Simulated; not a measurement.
# Cl2Zr, PBE: a self-consistent calculation at fixed positions

Program: an electronic-structure code (development build), plane waves with its own PAW datasets. The cell is strained, with displaced atoms. It was generated, and needn't be a real material.

## Input

Lengths are in Å, energies in eV and positions fractional. Keys for the starting density, mixing and convergence are left out.

```yaml
crystal:
  lattice:
    - [3.368422, -0.00401, 0.003311]
    - [-1.687683, 2.940843, -0.008039]
    - [-1.679044, 0.967537, 6.433372]
  atoms:
    - { symbol: Cl, position: [0.477005, 0.599016, 0.278949] }
    - { symbol: Zr, position: [0.943333, 0.001652, 0.016629] }
    - { symbol: Cl, position: [0.243657, 0.776545, 0.713964] }
kpoints:
  mp_grid: { grid: [6, 6, 3], shift: [0.5, 0.5, 0.5] }
magnetization:
  spin_polarized: false
scf:
  occupations: { method: gaussian, width: 0.0501 }
  lower_state_search: "off"
hamiltonian:
  pseudopotentials: { kind: paw }
  xc: pbe
basis:
  ecutwfc: 420
```

## Result

- Free energy: -6347.1991 eV per cell, -2115.7330 eV per atom (its zero depends on the PAW datasets)
- Energy extrapolated to zero smearing: -6347.1991 eV per cell
- Valence electrons: 26
- k-points at the start of the run: 54
- Spin: not polarised

Electrons near each atom are the smooth valence density's integral over a sphere (radii in Å: Cl 1.28, Zr 1.40). The spheres may overlap, only waves up to 11 Å⁻¹ are summed, and the values aren't ionic charges.

| Atom | Electrons |
|---|---|
| Cl 1 | 6.35 |
| Zr 2 | 10.08 |
| Cl 3 | 6.23 |

Long-wave Fourier components of the smooth valence density, as its integral over the cell times exp(-iG·r), in electrons:

| h k l | d, Å | Re | Im |
|---|---|---|---|
| 0 0 1 | 6.437 | 7.50 | -1.06 |
| 0 0 2 | 3.219 | -0.69 | -1.72 |
| 0 1 0 | 2.907 | 3.47 | 5.11 |
| 1 -1 -1 | 2.891 | 2.39 | 7.71 |
| 1 0 0 | 2.886 | 2.02 | -1.73 |
| 0 1 1 | 2.808 | 4.47 | 1.33 |
| 1 -1 0 | 2.803 | 4.24 | 3.44 |
| 1 0 -1 | 2.795 | 2.63 | 0.08 |
| 0 1 -1 | 2.515 | 5.89 | -2.91 |
| 1 0 1 | 2.498 | 6.99 | 4.44 |
| 1 -1 -2 | 2.498 | 5.23 | -0.42 |
| 1 -1 1 | 2.336 | 6.21 | -2.82 |
| 0 1 2 | 2.334 | 5.88 | -4.91 |
| 1 0 -2 | 2.329 | 6.21 | 5.31 |

This state isn't known to be the ground state.
